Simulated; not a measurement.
# ZnC2K4, a composed functional: a self-consistent calculation at fixed positions

Program: an electronic-structure code (development build), plane waves with its own PAW datasets. The cell is a known structure type with other elements put in, at an estimated volume. It was generated, and needn't be a real material.

## Input

Lengths are in Å, energies in eV and positions fractional. Keys for the starting density, mixing and convergence are left out.

```yaml
crystal:
  lattice:
    - [5.47644, 0.0, 0.0]
    - [-2.73822, 4.742739, 0.0]
    - [0.0, -3.161823, 8.412224]
  atoms:
    - { symbol: Zn, position: [0.0, 0.0, 0.0] }
    - { symbol: C, position: [0.0845, 0.169, 0.2535] }
    - { symbol: C, position: [0.9155, 0.831, 0.7465] }
    - { symbol: K, position: [0.3894, 0.7788, 0.1682] }
    - { symbol: K, position: [0.6106, 0.2212, 0.8318] }
    - { symbol: K, position: [0.2086, 0.4172, 0.6258] }
    - { symbol: K, position: [0.7914, 0.5828, 0.3742] }
kpoints:
  mp_grid: { grid: [3, 3, 1], shift: [0, 0, 0] }
magnetization:
  spin_polarized: false
scf:
  occupations: { method: gaussian, width: 0.0254 }
hamiltonian:
  pseudopotentials: { kind: paw }
  xc:
    exchange: pbe
    correlation: pbe
    exx: { coeff: 0.394, omega: 0.262 }
basis:
  ecutwfc: 420
```

## Result

The hybrid ran on the mesh above. Its free energy and density were then corrected to a 4×4×2 mesh, by adding the change that a PBE run showed between the two meshes.

- Free energy: -9968.7102 eV per cell, -1424.1015 eV per atom (its zero depends on the PAW datasets)
- Valence electrons: 56
- k-points at the start of the run: 4
- Spin: not polarised

Electrons near each atom are the smooth valence density's integral over a sphere (radii in Å: Zn 1.40, C 1.06, K 1.40). The spheres may overlap, only waves up to 11 Å⁻¹ are summed, and the values aren't ionic charges.

| Atom | Electrons |
|---|---|
| Zn 1 | 11.31 |
| C 2 | 3.21 |
| C 3 | 3.21 |
| K 4 | 7.83 |
| K 5 | 7.83 |
| K 6 | 7.83 |
| K 7 | 7.83 |

Long-wave Fourier components of the smooth valence density, as its integral over the cell times exp(-iG·r), in electrons:

| h k l | d, Å | Re | Im |
|---|---|---|---|
| 0 0 1 | 8.412 | 7.78 | 0.00 |
| 0 1 -1 | 4.661 | 9.16 | 0.00 |
| 1 0 0 | 4.661 | 9.41 | 0.00 |
| 1 -1 0 | 4.661 | 9.41 | 0.00 |
| 0 1 0 | 4.439 | 4.13 | 0.00 |
| 1 0 -1 | 4.439 | 4.22 | 0.00 |
| 1 -1 1 | 4.439 | 4.22 | 0.00 |
| 0 0 2 | 4.206 | -3.47 | 0.00 |
| 0 1 -2 | 3.791 | 1.16 | 0.00 |
| 1 0 1 | 3.791 | 0.93 | 0.00 |
| 1 -1 -1 | 3.791 | 0.93 | 0.00 |
| 0 1 1 | 3.456 | 26.1 | 0.00 |
| 1 0 -2 | 3.456 | 25.7 | 0.00 |
| 1 -1 2 | 3.456 | 25.7 | 0.00 |

This state isn't known to be the ground state.
